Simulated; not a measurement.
# Ni3TbGa2, PBE: a self-consistent calculation at fixed positions

Program: an electronic-structure code (development build), plane waves with its own PAW datasets. The cell is a known structure type with other elements put in, then strained and with its atoms displaced. It was generated, and needn't be a real material.

## Input

Lengths are in Å, energies in eV and positions fractional. Keys for the starting density, mixing and convergence are left out.

```yaml
crystal:
  lattice:
    - [4.448456, 7.550273, 0.092801]
    - [-4.216971, 7.416625, -0.002306]
    - [0.043846, 0.024087, 3.952967]
  atoms:
    - { symbol: Ni, position: [0.496494, 0.504335, 0.519175] }
    - { symbol: Ni, position: [0.489814, 0.011978, 0.487319] }
    - { symbol: Ni, position: [0.99199, 0.510045, 0.51679] }
    - { symbol: Tb, position: [0.003557, 0.999561, 0.006416] }
    - { symbol: Ga, position: [0.321941, 0.345382, 0.961124] }
    - { symbol: Ga, position: [0.673337, 0.666277, 0.972385] }
kpoints:
  mp_grid: { grid: [3, 3, 5], shift: [0.0, 0.5, 0.0] }
magnetization:
  spin_polarized: false
scf:
  occupations: { method: fermi_dirac }
  lower_state_search: "off"
hamiltonian:
  pseudopotentials: { kind: paw }
  xc: pbe
basis:
  ecutwfc: 420
```

## Result

- Free energy: -35013.9738 eV per cell, -5835.6623 eV per atom (its zero depends on the PAW datasets)
- Energy extrapolated to zero smearing: -35013.2655 eV per cell
- Valence electrons: 99
- k-points at the start of the run: 23
- Spin: not polarised

Electrons near each atom are the smooth valence density's integral over a sphere (radii in Å: Ni 1.38, Tb 1.40, Ga 1.40). The spheres may overlap, only waves up to 11 Å⁻¹ are summed, and the values aren't ionic charges.

| Atom | Electrons |
|---|---|
| Ni 1 | 16.87 |
| Ni 2 | 16.88 |
| Ni 3 | 16.89 |
| Tb 4 | 16.71 |
| Ga 5 | 11.48 |
| Ga 6 | 11.48 |

Long-wave Fourier components of the smooth valence density, as its integral over the cell times exp(-iG·r), in electrons:

| h k l | d, Å | Re | Im |
|---|---|---|---|
| 1 0 0 | 7.597 | -11.0 | -1.16 |
| 1 1 0 | 7.480 | -12.6 | 0.26 |
| 0 1 0 | 7.398 | -13.0 | 0.78 |
| 2 1 0 | 4.380 | 20.0 | -0.79 |
| 1 -1 0 | 4.330 | 20.1 | -2.45 |
| 1 2 0 | 4.266 | 19.8 | -0.80 |
| 0 0 1 | 3.952 | -11.6 | 5.96 |
| 2 0 0 | 3.799 | 46.2 | 3.12 |
| 2 2 0 | 3.740 | 48.6 | -0.98 |
| 0 2 0 | 3.699 | 48.9 | -4.20 |
| 1 0 1 | 3.542 | 19.2 | -1.17 |
| 1 1 1 | 3.511 | 16.9 | -1.65 |
| 0 1 -1 | 3.505 | 16.8 | 7.46 |
| 1 1 -1 | 3.478 | 18.0 | 0.78 |

This state isn't known to be the ground state.
